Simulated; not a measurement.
# N4Cu4Te4, a composed functional: a self-consistent calculation at fixed positions

Program: an electronic-structure code (development build), plane waves with its own PAW datasets. The cell is a known structure type with other elements put in, then strained and with its atoms displaced. It was generated, and needn't be a real material.

## Input

Lengths are in Å, energies in eV and positions fractional. Keys for the starting density, mixing and convergence are left out.

```yaml
crystal:
  lattice:
    - [5.548009, -0.067132, 0.003822]
    - [-0.045435, 3.673956, 0.027609]
    - [0.007906, 0.084381, 11.36461]
  atoms:
    - { symbol: "N", position: [0.37605, 0.2444, 0.656676] }
    - { symbol: "N", position: [0.108633, 0.749844, 0.156922] }
    - { symbol: "N", position: [0.873095, 0.254128, 0.849606] }
    - { symbol: "N", position: [0.650053, 0.784031, 0.341495] }
    - { symbol: Cu, position: [0.944936, 0.255209, 0.537331] }
    - { symbol: Cu, position: [0.572656, 0.72942, 0.030041] }
    - { symbol: Cu, position: [0.422399, 0.246018, 0.970124] }
    - { symbol: Cu, position: [0.058252, 0.782235, 0.461332] }
    - { symbol: Te, position: [0.17733, 0.259971, 0.37716] }
    - { symbol: Te, position: [0.330351, 0.762041, 0.881299] }
    - { symbol: Te, position: [0.662635, 0.257237, 0.125594] }
    - { symbol: Te, position: [0.828174, 0.751291, 0.620541] }
kpoints:
  mp_grid: { grid: [3, 5, 2], shift: [0.5, 0.5, 0.5] }
magnetization:
  spin_polarized: false
scf:
  occupations: { method: methfessel_paxton, width: 0.1479 }
  lower_state_search: "off"
hamiltonian:
  pseudopotentials: { kind: paw }
  xc: { exchange: { pbe: 0.62, b88: 0.38 }, correlation: pbe }
basis:
  ecutwfc: 420
```

## Result

- Free energy: -55969.8200 eV per cell, -4664.1517 eV per atom (its zero depends on the PAW datasets)
- Energy extrapolated to zero smearing: -55969.8161 eV per cell
- Valence electrons: 160
- k-points at the start of the run: 15
- Spin: not polarised

Electrons near each atom are the smooth valence density's integral over a sphere (radii in Å: N 1.02, Cu 1.40, Te 1.40). The spheres may overlap, only waves up to 11 Å⁻¹ are summed, and the values aren't ionic charges.

| Atom | Electrons |
|---|---|
| N 1 | 4.16 |
| N 2 | 4.16 |
| N 3 | 4.15 |
| N 4 | 4.16 |
| Cu 5 | 20.07 |
| Cu 6 | 20.08 |
| Cu 7 | 20.10 |
| Cu 8 | 20.12 |
| Te 9 | 14.53 |
| Te 10 | 14.59 |
| Te 11 | 14.48 |
| Te 12 | 14.53 |

Long-wave Fourier components of the smooth valence density, as its integral over the cell times exp(-iG·r), in electrons:

| h k l | d, Å | Re | Im |
|---|---|---|---|
| 0 0 1 | 11.364 | 0.53 | -0.94 |
| 0 0 2 | 5.682 | 58.7 | 0.29 |
| 1 0 0 | 5.547 | 1.18 | -0.46 |
| 1 0 1 | 4.988 | -71.3 | -0.67 |
| 1 0 -1 | 4.981 | -72.0 | -0.51 |
| 1 0 2 | 3.972 | 40.1 | -0.72 |
| 1 0 -2 | 3.966 | -39.8 | -2.03 |
| 0 0 3 | 3.788 | 2.90 | 1.52 |
| 0 1 0 | 3.673 | 1.59 | -0.52 |
| 0 1 1 | 3.510 | -8.00 | 0.70 |
| 0 1 -1 | 3.480 | -0.16 | 0.00 |
| 1 0 3 | 3.131 | -40.5 | -0.87 |
| 1 0 -3 | 3.126 | -39.9 | -1.35 |
| 0 1 2 | 3.106 | -1.85 | 3.70 |

This state isn't known to be the ground state.
